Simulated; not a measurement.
# Ti4C2S2, r2SCAN: a self-consistent calculation at fixed positions

Program: an electronic-structure code (development build), plane waves with its own PAW datasets. The cell matches entry 9008971 of the Crystallography Open Database, at 0.966 times its volume per atom.

## Input

Lengths are in Å, energies in eV and positions fractional. Keys for the starting density, mixing and convergence are left out.

```yaml
crystal:
  lattice:
    - [3.17368978, 0.0, 0.0]
    - [-1.58684489, 2.74849444, 0.0]
    - [0.0, 0.0, 11.07331014]
  atoms:
    - { symbol: Ti, position: [0.33333, 0.66667, 0.099] }
    - { symbol: Ti, position: [0.66666, 0.33333, 0.599] }
    - { symbol: Ti, position: [0.33333, 0.66667, 0.401] }
    - { symbol: Ti, position: [0.66667, 0.33334, 0.901] }
    - { symbol: C, position: [0.0, 0.0, 0.0] }
    - { symbol: C, position: [0.0, 0.0, 0.5] }
    - { symbol: S, position: [0.66667, 0.33333, 0.25] }
    - { symbol: S, position: [0.33334, 0.66667, 0.75] }
kpoints:
  mp_grid: { grid: [7, 7, 2], shift: [0.0, 0.0, 0.5] }
magnetization:
  spin_polarized: false
scf:
  occupations: { method: cold, width: 0.0185 }
  lower_state_search: "off"
hamiltonian:
  pseudopotentials: { kind: paw }
  xc: r2scan
basis:
  ecutwfc: 500
```

## Result

- Free energy: -12343.8529 eV per cell, -1542.9816 eV per atom (its zero depends on the PAW datasets)
- Energy extrapolated to zero smearing: -12343.8526 eV per cell
- Valence electrons: 68
- k-points at the start of the run: 8
- Spin: not polarised

Electrons near each atom are the smooth valence density's integral over a sphere (radii in Å: Ti 1.40, C 1.06, S 1.32). The spheres may overlap, only waves up to 11 Å⁻¹ are summed, and the values aren't ionic charges.

| Atom | Electrons |
|---|---|
| Ti 1 | 11.41 |
| Ti 2 | 11.41 |
| Ti 3 | 11.41 |
| Ti 4 | 11.41 |
| C 5 | 4.02 |
| C 6 | 4.02 |
| S 7 | 5.70 |
| S 8 | 5.70 |

Long-wave Fourier components of the smooth valence density, as its integral over the cell times exp(-iG·r), in electrons:

| h k l | d, Å | Re | Im |
|---|---|---|---|
| 0 0 2 | 5.537 | 10.6 | 0.00 |
| 0 0 4 | 2.768 | -12.4 | 0.00 |
| 0 1 0 | 2.748 | -11.3 | 0.00 |
| 1 0 0 | 2.748 | -11.3 | 0.00 |
| 1 -1 0 | 2.748 | -11.3 | 0.00 |
| 0 1 1 | 2.668 | 9.63 | 0.00 |
| 0 1 -1 | 2.668 | -9.63 | 0.00 |
| 1 0 1 | 2.668 | -9.63 | 0.00 |
| 1 0 -1 | 2.668 | 9.63 | 0.00 |
| 1 -1 1 | 2.668 | 9.63 | 0.00 |
| 1 -1 -1 | 2.668 | -9.63 | 0.00 |
| 0 1 2 | 2.462 | 1.57 | 0.00 |
| 0 1 -2 | 2.462 | 1.57 | 0.00 |
| 1 0 2 | 2.462 | 1.57 | 0.00 |

This state isn't known to be the ground state.
